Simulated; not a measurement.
# V4O10, r2SCAN: a self-consistent calculation at fixed positions

Program: an electronic-structure code (development build), plane waves with its own PAW datasets. The cell is strained, with displaced atoms. It was generated, and needn't be a real material.

## Input

Lengths are in Å, energies in eV and positions fractional. Keys for the starting density, mixing and convergence are left out.

```yaml
crystal:
  lattice:
    - [11.58273913, 0.10499124, 0.03608561]
    - [0.03250424, 3.47880465, 0.04828747]
    - [0.01369197, 0.0591806, 4.40342988]
  atoms:
    - { symbol: V, position: [0.10657269, 0.26752205, 0.90559237] }
    - { symbol: V, position: [0.39777461, 0.27279421, 0.89570213] }
    - { symbol: V, position: [0.59599197, 0.74787746, 0.09953234] }
    - { symbol: V, position: [0.89566477, 0.78900879, 0.094515] }
    - { symbol: O, position: [0.10368214, 0.25598429, 0.5285629] }
    - { symbol: O, position: [0.39339909, 0.27588862, 0.54633695] }
    - { symbol: O, position: [0.60542119, 0.7404791, 0.46305378] }
    - { symbol: O, position: [0.89644889, 0.76841584, 0.48401157] }
    - { symbol: O, position: [0.93060554, 0.25835191, 0.01541628] }
    - { symbol: O, position: [0.57678469, 0.23416828, 0.03475639] }
    - { symbol: O, position: [0.42932484, 0.7386633, 0.01225383] }
    - { symbol: O, position: [0.06995644, 0.73977418, 0.00640503] }
    - { symbol: O, position: [0.24205177, 0.24702638, 0.01847119] }
    - { symbol: O, position: [0.76476572, 0.75731815, 0.01817135] }
kpoints:
  mp_grid: { grid: [2, 5, 4], shift: [0.0, 0.0, 0.0] }
magnetization:
  spin_polarized: false
scf:
  occupations: { method: fermi_dirac }
  lower_state_search: "off"
hamiltonian:
  pseudopotentials: { kind: paw }
  xc: r2scan
basis:
  ecutwfc: 500
```

## Result

- Free energy: -17359.9540 eV per cell, -1239.9967 eV per atom (its zero depends on the PAW datasets)
- Energy extrapolated to zero smearing: -17359.9123 eV per cell
- Valence electrons: 112
- k-points at the start of the run: 22
- Spin: not polarised

Electrons near each atom are the smooth valence density's integral over a sphere (radii in Å: V 1.40, O 0.95). The spheres may overlap, only waves up to 11 Å⁻¹ are summed, and the values aren't ionic charges.

| Atom | Electrons |
|---|---|
| V 1 | 14.58 |
| V 2 | 14.39 |
| V 3 | 14.39 |
| V 4 | 14.97 |
| O 5 | 5.62 |
| O 6 | 5.78 |
| O 7 | 5.68 |
| O 8 | 5.58 |
| O 9 | 5.85 |
| O 10 | 5.87 |
| O 11 | 5.85 |
| O 12 | 5.83 |
| O 13 | 5.81 |
| O 14 | 5.89 |

Long-wave Fourier components of the smooth valence density, as its integral over the cell times exp(-iG·r), in electrons:

| h k l | d, Å | Re | Im |
|---|---|---|---|
| 1 0 0 | 11.581 | 0.67 | -0.37 |
| 2 0 0 | 5.791 | 20.8 | 0.42 |
| 0 0 1 | 4.402 | 43.2 | -2.58 |
| 1 0 1 | 4.123 | 17.1 | 0.40 |
| 1 0 -1 | 4.107 | -15.8 | -0.87 |
| 3 0 0 | 3.860 | -3.25 | 0.79 |
| 2 0 1 | 3.514 | 4.00 | -0.25 |
| 2 0 -1 | 3.495 | 7.71 | 0.73 |
| 0 1 0 | 3.477 | -1.01 | -0.08 |
| 1 1 0 | 3.347 | -30.7 | 3.54 |
| 1 -1 0 | 3.314 | 35.6 | 4.14 |
| 2 1 0 | 3.006 | -2.48 | 2.65 |
| 2 -1 0 | 2.957 | 0.90 | 0.21 |
| 3 0 1 | 2.911 | 18.5 | 1.05 |

This state isn't known to be the ground state.
